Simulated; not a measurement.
# As2NdNi2, PBE: a self-consistent calculation at fixed positions

Program: an electronic-structure code (development build), plane waves with its own PAW datasets. The cell is a known structure type with other elements put in, at an estimated volume. It was generated, and needn't be a real material.

## Input

Lengths are in Å, energies in eV and positions fractional. Keys for the starting density, mixing and convergence are left out.

```yaml
crystal:
  lattice:
    - [0.0, 4.057505, 0.0]
    - [4.057505, 0.0, 0.0]
    - [2.028752, 2.028752, -4.678648]
  atoms:
    - { symbol: As, position: [0.375, 0.375, 0.25] }
    - { symbol: As, position: [0.625, 0.625, 0.75] }
    - { symbol: Nd, position: [0.0, 0.0, 0.0] }
    - { symbol: Ni, position: [0.75, 0.25, 0.5] }
    - { symbol: Ni, position: [0.25, 0.75, 0.5] }
kpoints:
  mp_grid: { grid: [5, 5, 4], shift: [0.0, 0.0, 0.5] }
magnetization:
  spin_polarized: false
scf:
  occupations: { method: gaussian, width: 0.0473 }
  lower_state_search: "off"
hamiltonian:
  pseudopotentials: { kind: paw }
  xc: pbe
basis:
  ecutwfc: 420
```

## Result

- Free energy: -28724.5292 eV per cell, -5744.9058 eV per atom (its zero depends on the PAW datasets)
- Energy extrapolated to zero smearing: -28724.5128 eV per cell
- Valence electrons: 80
- k-points at the start of the run: 30
- Spin: not polarised

Electrons near each atom are the smooth valence density's integral over a sphere (radii in Å: As 1.40, Nd 1.40, Ni 1.38). The spheres may overlap, only waves up to 11 Å⁻¹ are summed, and the values aren't ionic charges.

| Atom | Electrons |
|---|---|
| As 1 | 14.54 |
| As 2 | 14.54 |
| Nd 3 | 11.64 |
| Ni 4 | 17.98 |
| Ni 5 | 17.98 |

Long-wave Fourier components of the smooth valence density, as its integral over the cell times exp(-iG·r), in electrons:

| h k l | d, Å | Re | Im |
|---|---|---|---|
| 0 0 1 | 4.679 | -21.9 | 0.00 |
| 0 1 0 | 3.723 | -7.77 | 0.00 |
| 0 1 1 | 3.723 | -7.77 | 0.00 |
| 1 0 0 | 3.723 | -7.77 | 0.00 |
| 1 0 1 | 3.723 | -7.77 | 0.00 |
| 1 1 1 | 2.869 | -1.12 | 0.00 |
| 1 -1 0 | 2.869 | -1.12 | 0.00 |
| 0 1 -1 | 2.473 | 17.2 | 0.00 |
| 1 0 2 | 2.473 | 17.2 | 0.00 |
| 0 1 2 | 2.473 | 17.2 | 0.00 |
| 1 0 -1 | 2.473 | 17.2 | 0.00 |
| 1 1 0 | 2.446 | 29.1 | 0.00 |
| 1 1 2 | 2.446 | 29.1 | 0.00 |
| 1 -1 1 | 2.446 | 29.1 | 0.00 |

This state isn't known to be the ground state.
